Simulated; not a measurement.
# Ag4Rb4O4, a composed functional: a self-consistent calculation at fixed positions

Program: an electronic-structure code (development build), plane waves with its own PAW datasets. The cell is a known structure type with other elements put in, at an estimated volume. It was generated, and needn't be a real material.

## Input

Lengths are in Å, energies in eV and positions fractional. Keys for the starting density, mixing and convergence are left out.

```yaml
crystal:
  lattice:
    - [0.0, 0.0, 6.133856]
    - [5.093149, -5.093149, 3.066928]
    - [5.093149, 5.093149, -3.066928]
  atoms:
    - { symbol: Ag, position: [0.1083, 0.5, 0.2166] }
    - { symbol: Ag, position: [0.3917, 0.2166, 0.5] }
    - { symbol: Ag, position: [0.3917, 0.5, 0.7834] }
    - { symbol: Ag, position: [0.1083, 0.7834, 0.5] }
    - { symbol: Rb, position: [0.7529, 0.1935, 0.1935] }
    - { symbol: Rb, position: [0.0536, 0.1935, 0.8065] }
    - { symbol: Rb, position: [0.7529, 0.8065, 0.8065] }
    - { symbol: Rb, position: [0.4406, 0.8065, 0.1935] }
    - { symbol: O, position: [0.238, 0.7837, 0.7837] }
    - { symbol: O, position: [0.9783, 0.7837, 0.2163] }
    - { symbol: O, position: [0.238, 0.2163, 0.2163] }
    - { symbol: O, position: [0.5457, 0.2163, 0.7837] }
kpoints:
  mp_grid: { grid: [4, 3, 3], shift: [0.5, 0.5, 0.5] }
magnetization:
  spin_polarized: false
scf:
  occupations: { method: fermi_dirac }
  lower_state_search: "off"
hamiltonian:
  pseudopotentials: { kind: paw }
  xc:
    exchange: { pbe: { weight: 1.0, kappa: 0.644, mu: 0.2782 } }
    correlation: { pbe: { weight: 1.0, beta: 0.0856 } }
basis:
  ecutwfc: 420
```

## Result

- Free energy: -45932.8410 eV per cell, -3827.7367 eV per atom (its zero depends on the PAW datasets)
- Energy extrapolated to zero smearing: -45932.8408 eV per cell
- Valence electrons: 136
- k-points at the start of the run: 12
- Spin: not polarised

Electrons near each atom are the smooth valence density's integral over a sphere (radii in Å: Ag 1.40, Rb 1.40, O 0.95). The spheres may overlap, only waves up to 11 Å⁻¹ are summed, and the values aren't ionic charges.

| Atom | Electrons |
|---|---|
| Ag 1 | 18.22 |
| Ag 2 | 18.22 |
| Ag 3 | 18.22 |
| Ag 4 | 18.22 |
| Rb 5 | 7.46 |
| Rb 6 | 7.46 |
| Rb 7 | 7.46 |
| Rb 8 | 7.46 |
| O 9 | 5.58 |
| O 10 | 5.58 |
| O 11 | 5.58 |
| O 12 | 5.58 |

Long-wave Fourier components of the smooth valence density, as the integral over the cell of the density times exp(-iG·r), in electrons:

| h k l | d, Å | Re | Im |
|---|---|---|---|
| 0 0 1 | 7.203 | -12.2 | 0.00 |
| 0 1 0 | 7.203 | -12.2 | 0.00 |
| 1 0 0 | 5.255 | 1.36 | -41.6 |
| 1 0 -1 | 5.255 | 1.36 | 41.6 |
| 1 1 0 | 5.255 | 1.36 | 41.6 |
| 1 1 -1 | 5.255 | 1.36 | -41.6 |
| 0 1 1 | 5.093 | -9.47 | 0.00 |
| 0 1 -1 | 5.093 | -9.47 | 0.00 |
| 1 0 1 | 3.657 | -0.60 | -7.24 |
| 1 0 -2 | 3.657 | -0.60 | 7.24 |
| 1 1 1 | 3.657 | -0.60 | 7.24 |
| 1 1 -2 | 3.657 | -0.60 | -7.24 |
| 1 2 0 | 3.657 | -0.60 | 7.24 |
| 1 2 -1 | 3.657 | -0.60 | -7.24 |

This state isn't known to be the ground state.
